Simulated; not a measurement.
# As2Te2Na2, r2SCAN: a self-consistent calculation at fixed positions

Program: an electronic-structure code (development build), plane waves with its own PAW datasets. The cell is a known structure type with other elements put in, at an estimated volume. It was generated, and needn't be a real material.

## Input

Lengths are in Å, energies in eV and positions fractional. Keys for the starting density, mixing and convergence are left out.

```yaml
crystal:
  lattice:
    - [0.0, 4.147478, 0.0]
    - [4.147478, 0.0, 0.0]
    - [2.073739, 2.073739, -8.626913]
  atoms:
    - { symbol: As, position: [0.5, 0.0, 0.0] }
    - { symbol: As, position: [0.0, 0.5, 0.0] }
    - { symbol: Te, position: [0.3145, 0.3145, 0.371] }
    - { symbol: Te, position: [0.6855, 0.6855, 0.629] }
    - { symbol: Na, position: [0.1195, 0.1195, 0.761] }
    - { symbol: Na, position: [0.8805, 0.8805, 0.239] }
kpoints:
  mp_grid: { grid: [5, 5, 2], shift: [0.5, 0.5, 0.5] }
magnetization:
  spin_polarized: false
scf:
  occupations: { method: fermi_dirac }
  lower_state_search: "off"
hamiltonian:
  pseudopotentials: { kind: paw }
  xc: r2scan
basis:
  ecutwfc: 500
```

## Result

- Free energy: -26696.0470 eV per cell, -4449.3412 eV per atom (its zero depends on the PAW datasets)
- Energy extrapolated to zero smearing: -26695.9496 eV per cell
- Valence electrons: 80
- k-points at the start of the run: 15
- Spin: not polarised

Electrons near each atom are the smooth valence density's integral over a sphere (radii in Å: As 1.40, Te 1.40, Na 1.40). The spheres may overlap, only waves up to 11 Å⁻¹ are summed, and the values aren't ionic charges.

| Atom | Electrons |
|---|---|
| As 1 | 13.76 |
| As 2 | 13.76 |
| Te 3 | 13.95 |
| Te 4 | 13.95 |
| Na 5 | 8.37 |
| Na 6 | 8.37 |

Long-wave Fourier components of the smooth valence density, as its integral over the cell times exp(-iG·r), in electrons:

| h k l | d, Å | Re | Im |
|---|---|---|---|
| 0 0 1 | 8.627 | 9.02 | 0.00 |
| 0 0 2 | 4.314 | 7.99 | 0.00 |
| 0 1 0 | 4.033 | 1.63 | 0.00 |
| 0 1 1 | 4.033 | 1.63 | 0.00 |
| 1 0 0 | 4.033 | 1.63 | 0.00 |
| 1 0 1 | 4.033 | 1.63 | 0.00 |
| 0 1 2 | 3.364 | 10.5 | 0.00 |
| 0 1 -1 | 3.364 | 10.6 | 0.00 |
| 1 0 2 | 3.364 | 10.5 | 0.00 |
| 1 0 -1 | 3.364 | 10.6 | 0.00 |
| 1 1 1 | 2.933 | 11.7 | 0.00 |
| 1 -1 0 | 2.933 | 11.7 | 0.00 |
| 0 0 3 | 2.876 | 30.3 | 0.00 |
| 1 1 0 | 2.777 | -30.0 | 0.00 |

This state isn't known to be the ground state.
